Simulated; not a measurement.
# Tl4Se8, r2SCAN: a self-consistent calculation at fixed positions

Program: an electronic-structure code (development build), plane waves with its own PAW datasets. The cell is a known structure type with other elements put in, at an estimated volume. It was generated, and needn't be a real material.

## Input

Lengths are in Å, energies in eV and positions fractional. Keys for the starting density, mixing and convergence are left out.

```yaml
crystal:
  lattice:
    - [3.618236, 0.0, 0.0]
    - [-1.809118, 3.133487, 0.0]
    - [0.0, 0.0, 26.547756]
  atoms:
    - { symbol: Tl, position: [0.0, 0.0, 0.25] }
    - { symbol: Tl, position: [0.0, 0.0, 0.75] }
    - { symbol: Se, position: [0.0, 0.0, 0.432] }
    - { symbol: Se, position: [0.0, 0.0, 0.568] }
    - { symbol: Se, position: [0.6667, 0.3333, 0.185] }
    - { symbol: Se, position: [0.6666, 0.3333, 0.815] }
    - { symbol: Tl, position: [0.3333, 0.6667, 0.5] }
    - { symbol: Tl, position: [0.0, 0.0, 0.0] }
    - { symbol: Se, position: [0.6667, 0.3333, 0.318] }
    - { symbol: Se, position: [0.6666, 0.3333, 0.682] }
    - { symbol: Se, position: [0.3333, 0.6667, 0.066] }
    - { symbol: Se, position: [0.3334, 0.6667, 0.934] }
kpoints:
  mp_grid: { grid: [6, 6, 1], shift: [0.0, 0.0, 0.0] }
magnetization:
  spin_polarized: false
scf:
  occupations: { method: fermi_dirac }
  lower_state_search: "off"
hamiltonian:
  pseudopotentials: { kind: paw }
  xc: r2scan
basis:
  ecutwfc: 500
```

## Result

- Free energy: -89655.6484 eV per cell, -7471.3040 eV per atom (its zero depends on the PAW datasets)
- Energy extrapolated to zero smearing: -89655.4753 eV per cell
- Valence electrons: 180
- k-points at the start of the run: 20
- Spin: not polarised

Electrons near each atom are the smooth valence density's integral over a sphere (radii in Å: Tl 1.40, Se 1.40). The spheres may overlap, only waves up to 11 Å⁻¹ are summed, and the values aren't ionic charges.

| Atom | Electrons |
|---|---|
| Tl 1 | 11.37 |
| Tl 2 | 11.37 |
| Se 3 | 14.89 |
| Se 4 | 14.89 |
| Se 5 | 14.94 |
| Se 6 | 14.94 |
| Tl 7 | 11.31 |
| Tl 8 | 11.37 |
| Se 9 | 14.88 |
| Se 10 | 14.88 |
| Se 11 | 14.92 |
| Se 12 | 14.92 |

Long-wave Fourier components of the smooth valence density, as its integral over the cell times exp(-iG·r), in electrons:

| h k l | d, Å | Re | Im |
|---|---|---|---|
| 0 0 1 | 26.548 | -0.38 | 0.00 |
| 0 0 2 | 13.274 | -0.29 | 0.00 |
| 0 0 3 | 8.849 | 1.62 | 0.00 |
| 0 0 4 | 6.637 | 31.9 | 0.00 |
| 0 0 5 | 5.310 | 2.80 | 0.00 |
| 0 0 6 | 4.425 | -0.62 | 0.00 |
| 0 0 7 | 3.792 | -2.75 | 0.00 |
| 0 0 8 | 3.318 | -59.7 | 0.00 |
| 0 1 0 | 3.134 | 6.90 | -13.1 |
| 1 0 0 | 3.134 | 6.88 | 13.1 |
| 1 -1 0 | 3.134 | 6.87 | -13.1 |
| 0 1 1 | 3.112 | -19.5 | 11.8 |
| 0 1 -1 | 3.112 | -19.5 | 11.8 |
| 1 0 1 | 3.112 | -19.5 | -11.8 |

This state isn't known to be the ground state.
